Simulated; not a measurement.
# Ca4I2P2, a composed functional: a self-consistent calculation at fixed positions

Program: an electronic-structure code (development build), plane waves with its own PAW datasets. The cell is strained, with displaced atoms. It was generated, and needn't be a real material.

## Input

Lengths are in Å, energies in eV and positions fractional. Keys for the starting density, mixing and convergence are left out.

```yaml
crystal:
  lattice:
    - [6.576819, 3.680193, 0.228884]
    - [-2.232456, 3.749793, -0.036715]
    - [2.420179, 1.285556, 7.591855]
  atoms:
    - { symbol: Ca, position: [0.238136, 0.558496, 0.696617] }
    - { symbol: Ca, position: [0.766956, 0.018359, 0.68173] }
    - { symbol: Ca, position: [0.195667, 0.992699, 0.300211] }
    - { symbol: Ca, position: [0.731075, 0.461115, 0.288741] }
    - { symbol: I, position: [0.024178, 0.046466, 0.946669] }
    - { symbol: I, position: [0.504594, 0.5085, 0.979192] }
    - { symbol: P, position: [0.963435, 0.502985, 0.533411] }
    - { symbol: P, position: [0.501705, 0.993432, 0.508183] }
kpoints:
  mp_grid: { grid: [3, 4, 3], shift: [0.5, 0.5, 0.0] }
magnetization:
  spin_polarized: false
scf:
  occupations: { method: fermi_dirac }
  lower_state_search: "off"
hamiltonian:
  pseudopotentials: { kind: paw }
  xc:
    exchange: { pbe: { weight: 1.0, kappa: 1.115, mu: 0.2525 } }
    correlation: lyp
basis:
  ecutwfc: 420
```

## Result

- Free energy: -23948.0147 eV per cell, -2993.5018 eV per atom (its zero depends on the PAW datasets)
- Energy extrapolated to zero smearing: -23948.0146 eV per cell
- Valence electrons: 84
- k-points at the start of the run: 18
- Spin: not polarised

Electrons near each atom are the smooth valence density's integral over a sphere (radii in Å: Ca 1.40, I 1.40, P 1.39). The spheres may overlap, only waves up to 11 Å⁻¹ are summed, and the values aren't ionic charges.

| Atom | Electrons |
|---|---|
| Ca 1 | 8.49 |
| Ca 2 | 8.56 |
| Ca 3 | 8.34 |
| Ca 4 | 8.39 |
| I 5 | 15.22 |
| I 6 | 15.17 |
| P 7 | 4.60 |
| P 8 | 4.49 |

Long-wave Fourier components of the smooth valence density, as the integral over the cell of the density times exp(-iG·r), in electrons:

| h k l | d, Å | Re | Im |
|---|---|---|---|
| 0 0 1 | 7.505 | 9.48 | 7.77 |
| 1 0 0 | 7.010 | 3.01 | -0.38 |
| 1 0 1 | 6.436 | -0.51 | 0.30 |
| 1 0 -1 | 4.382 | -2.89 | -5.40 |
| 0 1 0 | 4.362 | 0.07 | -2.51 |
| 1 0 2 | 3.970 | -1.76 | 3.24 |
| 0 1 -1 | 3.797 | -0.49 | -4.90 |
| 0 0 2 | 3.752 | 5.98 | 7.03 |
| 2 0 1 | 3.747 | 20.5 | 1.17 |
| 0 1 1 | 3.746 | -4.03 | -1.10 |
| 1 -1 0 | 3.736 | 16.4 | 1.26 |
| 1 1 0 | 3.672 | 25.1 | -6.17 |
| 1 -1 1 | 3.664 | 4.76 | 2.22 |
| 1 1 1 | 3.560 | 3.13 | -3.55 |

This state isn't known to be the ground state.
